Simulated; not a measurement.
# Se4PtIn2, PBE: a self-consistent calculation at fixed positions

Program: an electronic-structure code (development build), plane waves with its own PAW datasets. The cell is a crystal's, with a point defect. It was generated, and needn't be a real material.

## Input

Lengths are in Å, energies in eV and positions fractional. Keys for the starting density, mixing and convergence are left out.

```yaml
crystal:
  lattice:
    - [0.13545, 5.57328, -0.093443]
    - [5.829392, 0.13545, -0.019894]
    - [3.002785, 2.950013, -5.808503]
  atoms:
    - { symbol: Se, position: [0.374664, 0.452567, 0.669995] }
    - { symbol: Pt, position: [0.572069, 0.10004, 0.272092] }
    - { symbol: Se, position: [0.907103, 0.832996, 0.746506] }
    - { symbol: Se, position: [0.117888, 0.625263, 0.268046] }
    - { symbol: Se, position: [0.052847, 0.016922, 0.958905] }
    - { symbol: In, position: [0.762719, 0.253492, 0.554944] }
    - { symbol: In, position: [0.52834, 0.5086, 0.004029] }
kpoints:
  mp_grid: { grid: [4, 4, 3], shift: [0.5, 0.5, 0.0] }
magnetization:
  spin_polarized: false
scf:
  occupations: { method: fermi_dirac, width: 0.0285 }
  lower_state_search: "off"
hamiltonian:
  pseudopotentials: { kind: paw }
  xc: pbe
basis:
  ecutwfc: 420
```

## Result

- Free energy: -45592.7566 eV per cell, -6513.2509 eV per atom (its zero depends on the PAW datasets)
- Energy extrapolated to zero smearing: -45592.7531 eV per cell
- Valence electrons: 108
- k-points at the start of the run: 24
- Spin: not polarised

Electrons near each atom are the smooth valence density's integral over a sphere (radii in Å: Se 1.40, Pt 1.40, In 1.40). The spheres may overlap, only waves up to 11 Å⁻¹ are summed, and the values aren't ionic charges.

| Atom | Electrons |
|---|---|
| Se 1 | 15.00 |
| Pt 2 | 16.83 |
| Se 3 | 15.14 |
| Se 4 | 15.11 |
| Se 5 | 14.85 |
| In 6 | 11.64 |
| In 7 | 11.76 |

Long-wave Fourier components of the smooth valence density, as its integral over the cell times exp(-iG·r), in electrons:

| h k l | d, Å | Re | Im |
|---|---|---|---|
| 0 0 1 | 5.749 | 3.38 | 3.95 |
| 0 1 1 | 5.208 | 4.96 | 7.38 |
| 0 1 0 | 5.184 | -0.93 | -2.60 |
| 1 0 1 | 5.077 | 2.58 | 2.60 |
| 1 0 0 | 4.946 | 1.95 | 2.73 |
| 1 1 1 | 4.123 | 13.2 | 1.78 |
| 1 -1 0 | 3.932 | 8.71 | -6.15 |
| 1 1 2 | 3.397 | 32.8 | -52.4 |
| 1 1 0 | 3.306 | 25.1 | 36.2 |
| 1 -1 1 | 3.276 | 22.3 | 36.0 |
| 1 -1 -1 | 3.216 | 25.4 | -47.3 |
| 0 1 2 | 3.210 | -6.20 | -0.34 |
| 1 0 2 | 3.207 | -0.50 | 15.6 |
| 0 1 -1 | 3.193 | 10.6 | 10.1 |

This state isn't known to be the ground state.
